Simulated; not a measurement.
# O16S4Cd4, r2SCAN: a self-consistent calculation at fixed positions

Program: an electronic-structure code (development build), plane waves with its own PAW datasets. The cell is a crystal's, with a point defect. It was generated, and needn't be a real material.

## Input

Lengths are in Å, energies in eV and positions fractional. Keys for the starting density, mixing and convergence are left out.

```yaml
crystal:
  lattice:
    - [4.61546, -0.11263, -6.489341]
    - [0.046126, 4.797073, 0.114097]
    - [4.484368, 0.204474, 6.395423]
  atoms:
    - { symbol: O, position: [0.180962, 0.6721, 0.178323] }
    - { symbol: S, position: [0.680581, 0.666814, 0.678285] }
    - { symbol: O, position: [0.066749, 0.174226, 0.57149] }
    - { symbol: O, position: [0.571421, 0.168817, 0.068064] }
    - { symbol: S, position: [0.333105, 0.733655, 0.331515] }
    - { symbol: O, position: [0.831281, 0.730947, 0.831443] }
    - { symbol: S, position: [0.413236, 0.228643, 0.913634] }
    - { symbol: S, position: [0.912213, 0.229334, 0.415229] }
    - { symbol: O, position: [0.346921, 0.041176, 0.348388] }
    - { symbol: O, position: [0.849404, 0.038646, 0.851138] }
    - { symbol: O, position: [0.39996, 0.541663, 0.90326] }
    - { symbol: O, position: [0.900292, 0.5408, 0.401581] }
    - { symbol: Cd, position: [0.07099, 0.248865, 0.07138] }
    - { symbol: Cd, position: [0.572585, 0.249524, 0.568967] }
    - { symbol: Cd, position: [0.175954, 0.749148, 0.678107] }
    - { symbol: Cd, position: [0.675424, 0.7505, 0.17556] }
    - { symbol: O, position: [0.312157, 0.597995, 0.489945] }
    - { symbol: O, position: [0.818823, 0.609083, 0.99541] }
    - { symbol: O, position: [0.492595, 0.601462, 0.31298] }
    - { symbol: O, position: [0.9932, 0.59762, 0.813251] }
    - { symbol: O, position: [0.256457, 0.102519, 0.938729] }
    - { symbol: O, position: [0.75755, 0.098753, 0.43914] }
    - { symbol: O, position: [0.434776, 0.102668, 0.756306] }
    - { symbol: O, position: [0.93917, 0.099059, 0.258394] }
kpoints:
  mp_grid: { grid: [3, 4, 3], shift: [0.5, 0.0, 0.0] }
magnetization:
  spin_polarized: false
scf:
  occupations: { method: fermi_dirac }
  lower_state_search: "off"
hamiltonian:
  pseudopotentials: { kind: paw }
  xc: r2scan
basis:
  ecutwfc: 500
```

## Result

- Free energy: -45771.8338 eV per cell, -1907.1597 eV per atom (its zero depends on the PAW datasets)
- Energy extrapolated to zero smearing: -45771.8336 eV per cell
- Valence electrons: 200
- k-points at the start of the run: 19
- Spin: not polarised

Electrons near each atom are the smooth valence density's integral over a sphere (radii in Å: O 0.95, S 1.32, Cd 1.40). The spheres may overlap, only waves up to 11 Å⁻¹ are summed, and the values aren't ionic charges.

| Atom | Electrons |
|---|---|
| O 1 | 6.05 |
| S 2 | 6.88 |
| O 3 | 6.05 |
| O 4 | 6.03 |
| S 5 | 10.66 |
| O 6 | 6.25 |
| S 7 | 10.51 |
| S 8 | 10.56 |
| O 9 | 5.96 |
| O 10 | 5.59 |
| O 11 | 5.93 |
| O 12 | 5.94 |
| Cd 13 | 18.61 |
| Cd 14 | 18.83 |
| Cd 15 | 18.59 |
| Cd 16 | 18.61 |
| O 17 | 6.07 |
| O 18 | 5.73 |
| O 19 | 6.00 |
| O 20 | 5.62 |
| O 21 | 6.05 |
| O 22 | 6.07 |
| O 23 | 6.03 |
| O 24 | 5.99 |

Long-wave Fourier components of the smooth valence density, as the integral over the cell of the density times exp(-iG·r), in electrons:

| h k l | d, Å | Re | Im |
|---|---|---|---|
| 1 0 0 | 7.504 | 0.88 | -0.06 |
| 0 0 1 | 7.356 | 0.69 | -0.32 |
| 1 0 -1 | 6.436 | 0.20 | -1.17 |
| 0 1 0 | 4.792 | 0.75 | 0.09 |
| 1 0 1 | 4.548 | 27.1 | 1.86 |
| 0 1 1 | 4.099 | 0.33 | 1.93 |
| 1 -1 0 | 4.060 | -0.26 | -0.24 |
| 1 1 0 | 4.018 | -0.40 | 1.82 |
| 1 -1 -1 | 3.937 | -4.82 | 26.2 |
| 0 1 -1 | 3.936 | -0.11 | 1.63 |
| 2 0 -1 | 3.913 | 1.41 | 0.01 |
| 1 0 -2 | 3.849 | 0.44 | 1.43 |
| 1 1 -1 | 3.757 | -4.96 | -25.2 |
| 2 0 0 | 3.752 | 0.70 | -15.4 |

This state isn't known to be the ground state.
